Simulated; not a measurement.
# Zn2C2F6, r2SCAN: a self-consistent calculation at fixed positions

Program: an electronic-structure code (development build), plane waves with its own PAW datasets. The cell is a known structure type with other elements put in, at an estimated volume. It was generated, and needn't be a real material.

## Input

Lengths are in Å, energies in eV and positions fractional. Keys for the starting density, mixing and convergence are left out.

```yaml
crystal:
  lattice:
    - [4.965712, 0.0, 0.0]
    - [-2.482856, 4.30044, 0.0]
    - [-2.482856, 1.43348, 5.345152]
  atoms:
    - { symbol: Zn, position: [0.0, 0.0, 0.0] }
    - { symbol: Zn, position: [0.5, 0.5, 0.5] }
    - { symbol: C, position: [0.25, 0.75, 0.75] }
    - { symbol: C, position: [0.75, 0.25, 0.25] }
    - { symbol: F, position: [0.5264, 0.75, 0.75] }
    - { symbol: F, position: [0.25, 0.0264, 0.75] }
    - { symbol: F, position: [0.9736, 0.4736, 0.75] }
    - { symbol: F, position: [0.4736, 0.25, 0.25] }
    - { symbol: F, position: [0.75, 0.9736, 0.25] }
    - { symbol: F, position: [0.0264, 0.5264, 0.25] }
kpoints:
  mp_grid: { grid: [4, 4, 4], shift: [0.0, 0.0, 0.5] }
magnetization:
  spin_polarized: false
scf:
  occupations: { method: fermi_dirac }
  lower_state_search: "off"
hamiltonian:
  pseudopotentials: { kind: paw }
  xc: r2scan
basis:
  ecutwfc: 500
```

## Result

- Free energy: -11994.3154 eV per cell, -1199.4315 eV per atom (its zero depends on the PAW datasets)
- Energy extrapolated to zero smearing: -11994.2340 eV per cell
- Valence electrons: 74
- k-points at the start of the run: 10
- Spin: not polarised

Electrons near each atom are the smooth valence density's integral over a sphere (radii in Å: Zn 1.40, C 1.06, F 0.96). The spheres may overlap, only waves up to 11 Å⁻¹ are summed, and the values aren't ionic charges.

| Atom | Electrons |
|---|---|
| Zn 1 | 11.08 |
| Zn 2 | 11.08 |
| C 3 | 5.14 |
| C 4 | 5.14 |
| F 5 | 6.85 |
| F 6 | 6.85 |
| F 7 | 6.85 |
| F 8 | 6.85 |
| F 9 | 6.85 |
| F 10 | 6.85 |

Long-wave Fourier components of the smooth valence density, as its integral over the cell times exp(-iG·r), in electrons:

| h k l | d, Å | Re | Im |
|---|---|---|---|
| 0 1 1 | 3.790 | 5.62 | 0.00 |
| 1 0 -1 | 3.790 | 5.62 | 0.00 |
| 1 -1 0 | 3.790 | 5.62 | 0.00 |
| 0 1 -1 | 2.932 | 27.7 | 0.00 |
| 1 0 1 | 2.932 | 27.7 | 0.00 |
| 1 -1 -2 | 2.932 | 27.7 | 0.00 |
| 0 0 2 | 2.673 | -17.3 | 0.00 |
| 1 1 0 | 2.483 | 6.52 | 0.00 |
| 1 -2 -1 | 2.483 | 6.52 | 0.00 |
| 2 -1 -1 | 2.483 | 6.52 | 0.00 |
| 1 1 1 | 2.252 | 20.4 | 0.00 |
| 1 1 -1 | 2.252 | -20.4 | 0.00 |
| 1 -2 0 | 2.252 | 20.4 | 0.00 |
| 1 -2 -2 | 2.252 | -20.4 | 0.00 |

This state isn't known to be the ground state.
